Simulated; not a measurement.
# S2F2Yb2, r2SCAN with spin-orbit coupling: a self-consistent calculation at fixed positions

Program: an electronic-structure code (development build), plane waves with its own PAW datasets. The cell is a known structure type with other elements put in, at an estimated volume. It was generated, and needn't be a real material. It carries a charge of +1 e.

## Input

Lengths are in Å, energies in eV and positions fractional. Keys for the starting density, mixing and convergence are left out.

```yaml
crystal:
  lattice:
    - [3.69691, 0.0, 0.0]
    - [0.0, 3.69691, 0.0]
    - [0.0, 0.0, 6.615285]
  atoms:
    - { symbol: S, position: [0.25, 0.25, 0.645] }
    - { symbol: S, position: [0.75, 0.75, 0.355] }
    - { symbol: F, position: [0.75, 0.25, 0.0] }
    - { symbol: F, position: [0.25, 0.75, 0.0] }
    - { symbol: Yb, position: [0.25, 0.25, 0.2295], spin: 1, spin_axis: [0.0, 0.0, 1.0] }
    - { symbol: Yb, position: [0.75, 0.75, 0.7705], spin: 1, spin_axis: [0.0, 0.0, 1.0] }
kpoints:
  mp_grid: { grid: [5, 5, 3], shift: [0.5, 0.5, 0.5] }
magnetization:
  noncollinear: true
  spin_orbit: true
scf:
  occupations: { method: fermi_dirac, width: 0.017 }
hamiltonian:
  pseudopotentials: { kind: paw_fr }
  xc: r2scan
total_charge: 1
basis:
  ecutwfc: 500
```

## Result

- Free energy: -31018.0279 eV per cell, -5169.6713 eV per atom (its zero depends on the PAW datasets)
- Energy extrapolated to zero smearing: -31018.0271 eV per cell
- Valence electrons: 73
- k-points at the start of the run: 75 (the crystal's symmetry wasn't imposed)
- Spin: spinor wavefunctions
- Total spin moment of the cell: about (0.0, 0.0, 1.4) μB

Electrons near each atom are the smooth valence density's integral over a sphere (radii in Å: S 1.32, F 0.96, Yb 1.40). The spheres may overlap, only waves up to 11 Å⁻¹ are summed, and the values aren't ionic charges. The spin moments are the program's own, under a smooth weight round each atom that overlaps its neighbours', so an atom can show some of a neighbour's spin and they needn't add up to the total.

| Atom | Electrons | Spin moment (x, y, z), μB |
|---|---|---|
| S 1 | 5.31 | 0.00, 0.00, -0.03 |
| S 2 | 5.31 | 0.00, 0.00, -0.03 |
| F 3 | 6.75 | 0.00, 0.00, 0.01 |
| F 4 | 6.75 | 0.00, 0.00, 0.01 |
| Yb 5 | 21.79 | 0.00, 0.00, 0.73 |
| Yb 6 | 21.79 | 0.00, 0.00, 0.73 |

Long-wave Fourier components of the smooth valence density, as the integral over the cell of the density times exp(-iG·r), in electrons:

| h k l | d, Å | Re | Im |
|---|---|---|---|
| 0 0 1 | 6.615 | 12.6 | 0.00 |
| 0 0 2 | 3.308 | -23.3 | 0.00 |
| 0 1 1 | 3.227 | -28.9 | 0.00 |
| 0 1 -1 | 3.227 | 28.9 | 0.00 |
| 1 0 1 | 3.227 | -28.9 | -0.01 |
| 1 0 -1 | 3.227 | 28.9 | 0.01 |
| 1 1 0 | 2.614 | -23.5 | -0.01 |
| 1 -1 0 | 2.614 | 23.5 | 0.01 |
| 0 1 2 | 2.465 | -10.5 | 0.00 |
| 0 1 -2 | 2.465 | 10.5 | 0.00 |
| 1 0 2 | 2.465 | -10.5 | 0.00 |
| 1 0 -2 | 2.465 | 10.5 | 0.00 |
| 1 1 1 | 2.431 | 8.02 | 0.00 |
| 1 1 -1 | 2.431 | 8.02 | 0.00 |

This state isn't known to be the ground state.
